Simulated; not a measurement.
# O4Gd2Na2, PBE +U: a self-consistent calculation at fixed positions

Program: an electronic-structure code (development build), plane waves with its own PAW datasets. The cell matches entry 1533708 of the Crystallography Open Database, at 0.981 times its volume per atom.

## Input

Lengths are in Å, energies in eV and positions fractional. Keys for the starting density, mixing and convergence are left out.

```yaml
crystal:
  lattice:
    - [-2.3151597, 2.3151597, 5.22526582]
    - [2.3151597, -2.3151597, 5.22526582]
    - [2.3151597, 2.3151597, -5.22526582]
  atoms:
    - { symbol: O, position: [0.219, 0.219, 0.0] }
    - { symbol: O, position: [0.969, 0.469, 0.5] }
    - { symbol: O, position: [0.531, 0.031, 0.5] }
    - { symbol: O, position: [0.781, 0.781, 0.0] }
    - { symbol: Gd, position: [0.0, 0.0, 0.0], spin: 7.0 }
    - { symbol: Gd, position: [0.75, 0.25, 0.5], spin: -7.0 }
    - { symbol: Na, position: [0.5, 0.5, 0.0] }
    - { symbol: Na, position: [0.25, 0.75, 0.5] }
kpoints:
  mp_grid: { grid: [4, 4, 6], shift: [0.0, 0.0, 0.0] }
magnetization:
  spin_polarized: true
scf:
  occupations: { method: fermi_dirac, width: 0.1499 }
hamiltonian:
  pseudopotentials: { kind: paw }
  xc: pbe
  hubbard:
    projectors: all-electron-ortho-atomic
    sites: [{ species: Gd, l: f, u: 5.48, j: 0.85 }]
basis:
  ecutwfc: 420
```

## Result

- Free energy: -23918.3567 eV per cell, -2989.7946 eV per atom (its zero depends on the PAW datasets)
- Energy extrapolated to zero smearing: -23918.3567 eV per cell
- Valence electrons: 78
- k-points at the start of the run: 34
- Spin: collinear
- Total spin moment of the cell: about 0.0 μB

Electrons near each atom are the smooth valence density's integral over a sphere (radii in Å: O 0.95, Gd 1.40, Na 1.40). The spheres may overlap, only waves up to 11 Å⁻¹ are summed, and the values aren't ionic charges. The spin moments are the program's own, from other spheres that don't overlap.

| Atom | Electrons | Spin moment, μB |
|---|---|---|
| O 1 | 5.70 | 0.01 |
| O 2 | 5.70 | -0.01 |
| O 3 | 5.70 | -0.01 |
| O 4 | 5.70 | 0.01 |
| Gd 5 | 15.88 | 6.83 |
| Gd 6 | 15.88 | -6.83 |
| Na 7 | 8.49 | 0.00 |
| Na 8 | 8.49 | 0.00 |

Long-wave Fourier components of the smooth valence density, as its integral over the cell times exp(-iG·r), in electrons:

| h k l | d, Å | Re | Im |
|---|---|---|---|
| 0 1 0 | 4.233 | 7.75 | -7.75 |
| 0 1 -1 | 4.233 | 7.75 | 7.75 |
| 1 0 0 | 4.233 | 7.75 | 7.75 |
| 1 0 -1 | 4.233 | 7.75 | -7.75 |
| 1 2 -2 | 2.784 | -1.53 | 1.53 |
| 1 2 -1 | 2.784 | -1.53 | -1.53 |
| 2 1 -1 | 2.784 | -1.53 | 1.53 |
| 2 1 -2 | 2.784 | -1.53 | -1.53 |
| 0 2 -1 | 2.775 | 16.3 | 0.00 |
| 1 1 0 | 2.775 | 16.3 | 0.00 |
| 1 1 -2 | 2.775 | 16.3 | 0.00 |
| 2 0 -1 | 2.775 | 16.3 | 0.00 |
| 2 2 -2 | 2.613 | 42.7 | 0.00 |
| 1 -1 1 | 2.315 | 42.5 | 0.00 |

This state isn't known to be the ground state.
